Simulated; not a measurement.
# Er2BaNiO5, a composed functional: a self-consistent calculation at fixed positions

Program: an electronic-structure code (development build), plane waves with its own PAW datasets. The cell is disordered. It was generated, and needn't be a real material.

## Input

Lengths are in Å, energies in eV and positions fractional. Keys for the starting density, mixing and convergence are left out.

```yaml
crystal:
  lattice:
    - [4.374588, -0.673317, -1.144802]
    - [2.476593, 4.626411, -0.538202]
    - [0.382707, -0.286991, 5.49427]
  atoms:
    - { symbol: Er, position: [0.650151, 0.080694, 0.875661] }
    - { symbol: Er, position: [0.324853, 0.688302, 0.956854] }
    - { symbol: Ba, position: [0.114481, 0.177814, 0.392241] }
    - { symbol: Ni, position: [0.945637, 0.748884, 0.523795] }
    - { symbol: O, position: [0.637177, 0.940806, 0.258137] }
    - { symbol: O, position: [0.048121, 0.404632, 0.005369] }
    - { symbol: O, position: [0.777361, 0.410671, 0.713033] }
    - { symbol: O, position: [0.825145, 0.627161, 0.180718] }
    - { symbol: O, position: [0.551742, 0.720062, 0.59973] }
kpoints:
  mp_grid: { grid: [4, 4, 4], shift: [0.5, 0.0, 0.5] }
magnetization:
  spin_polarized: false
scf:
  occupations: { method: gaussian, width: 0.0147 }
  lower_state_search: standard
hamiltonian:
  pseudopotentials: { kind: paw }
  xc: { exchange: r2scan, correlation: pbe }
basis:
  ecutwfc: 500
```

## Result

- Free energy: -38832.5328 eV per cell, -4314.7259 eV per atom (its zero depends on the PAW datasets)
- Energy extrapolated to zero smearing: -38832.5307 eV per cell
- Valence electrons: 102
- k-points at the start of the run: 32
- Spin: not polarised

Electrons near each atom are the smooth valence density's integral over a sphere (radii in Å: Er 1.40, Ba 1.40, Ni 1.38, O 0.95). The spheres may overlap, only waves up to 11 Å⁻¹ are summed, and the values aren't ionic charges.

| Atom | Electrons |
|---|---|
| Er 1 | 20.20 |
| Er 2 | 20.16 |
| Ba 3 | 7.58 |
| Ni 4 | 18.08 |
| O 5 | 5.76 |
| O 6 | 5.65 |
| O 7 | 5.58 |
| O 8 | 5.71 |
| O 9 | 5.61 |

Long-wave Fourier components of the smooth valence density, as its integral over the cell times exp(-iG·r), in electrons:

| h k l | d, Å | Re | Im |
|---|---|---|---|
| 0 0 1 | 5.420 | 11.7 | 14.5 |
| 0 1 0 | 4.941 | 3.15 | 23.5 |
| 1 0 0 | 4.244 | 0.68 | 13.8 |
| 1 1 0 | 3.931 | -4.61 | 14.4 |
| 0 1 -1 | 3.763 | -2.48 | -8.17 |
| 1 0 -1 | 3.606 | -14.9 | 0.07 |
| 0 1 1 | 3.550 | -0.26 | -6.10 |
| 1 1 -1 | 3.498 | 20.9 | -10.5 |
| 1 0 1 | 3.128 | -24.7 | -17.4 |
| 1 1 1 | 2.939 | 5.55 | 13.2 |
| 1 -1 0 | 2.793 | -18.2 | 9.15 |
| 0 0 2 | 2.710 | 19.6 | 10.8 |
| 1 -1 -1 | 2.549 | -22.2 | 36.0 |
| 1 2 0 | 2.533 | -10.3 | 23.7 |

This state isn't known to be the ground state.
